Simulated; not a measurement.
# Pt6I2P2, r2SCAN: a self-consistent calculation at fixed positions

Program: an electronic-structure code (development build), plane waves with its own PAW datasets. The cell is a known structure type with other elements put in, at an estimated volume. It was generated, and needn't be a real material.

## Input

Lengths are in Å, energies in eV and positions fractional. Keys for the starting density, mixing and convergence are left out.

```yaml
crystal:
  lattice:
    - [5.969746, 0.0, 0.0]
    - [0.0, 5.969746, 0.0]
    - [0.0, 0.0, 5.633398]
  atoms:
    - { symbol: Pt, position: [0.0, 0.5, 0.1451] }
    - { symbol: Pt, position: [0.5, 0.0, 0.8549] }
    - { symbol: Pt, position: [0.25, 0.25, 0.5] }
    - { symbol: Pt, position: [0.25, 0.75, 0.5] }
    - { symbol: Pt, position: [0.75, 0.75, 0.5] }
    - { symbol: Pt, position: [0.75, 0.25, 0.5] }
    - { symbol: I, position: [0.0, 0.0, 0.0] }
    - { symbol: I, position: [0.5, 0.5, 0.0] }
    - { symbol: P, position: [0.0, 0.5, 0.7211] }
    - { symbol: P, position: [0.5, 0.0, 0.2789] }
kpoints:
  mp_grid: { grid: [3, 3, 3], shift: [0.0, 0.0, 0.0] }
magnetization:
  spin_polarized: false
scf:
  occupations: { method: gaussian, width: 0.0276 }
  lower_state_search: "off"
hamiltonian:
  pseudopotentials: { kind: paw }
  xc: r2scan
basis:
  ecutwfc: 500
```

## Result

- Free energy: -91793.1489 eV per cell, -9179.3149 eV per atom (its zero depends on the PAW datasets)
- Energy extrapolated to zero smearing: -91793.1481 eV per cell
- Valence electrons: 152
- k-points at the start of the run: 6
- Spin: not polarised

Electrons near each atom are the smooth valence density's integral over a sphere (radii in Å: Pt 1.40, I 1.40, P 1.39). The spheres may overlap, only waves up to 11 Å⁻¹ are summed, and the values aren't ionic charges.

| Atom | Electrons |
|---|---|
| Pt 1 | 16.84 |
| Pt 2 | 16.84 |
| Pt 3 | 16.92 |
| Pt 4 | 16.92 |
| Pt 5 | 16.92 |
| Pt 6 | 16.92 |
| I 7 | 14.92 |
| I 8 | 14.92 |
| P 9 | 4.83 |
| P 10 | 4.83 |

Long-wave Fourier components of the smooth valence density, as its integral over the cell times exp(-iG·r), in electrons:

| h k l | d, Å | Re | Im |
|---|---|---|---|
| 0 0 1 | 5.633 | -15.6 | 0.00 |
| 1 1 0 | 4.221 | -7.81 | 0.00 |
| 1 -1 0 | 4.221 | -7.81 | 0.00 |
| 0 1 1 | 4.097 | 0.00 | 15.9 |
| 0 1 -1 | 4.097 | 0.00 | -15.9 |
| 1 0 1 | 4.097 | 0.00 | -15.9 |
| 1 0 -1 | 4.097 | 0.00 | 15.9 |
| 1 1 1 | 3.378 | 8.00 | 0.00 |
| 1 1 -1 | 3.378 | 8.00 | 0.00 |
| 1 -1 1 | 3.378 | 8.00 | 0.00 |
| 1 -1 -1 | 3.378 | 8.00 | 0.00 |
| 0 2 0 | 2.985 | 1.63 | 0.00 |
| 2 0 0 | 2.985 | 1.63 | 0.00 |
| 0 0 2 | 2.817 | 52.0 | 0.00 |

This state isn't known to be the ground state.
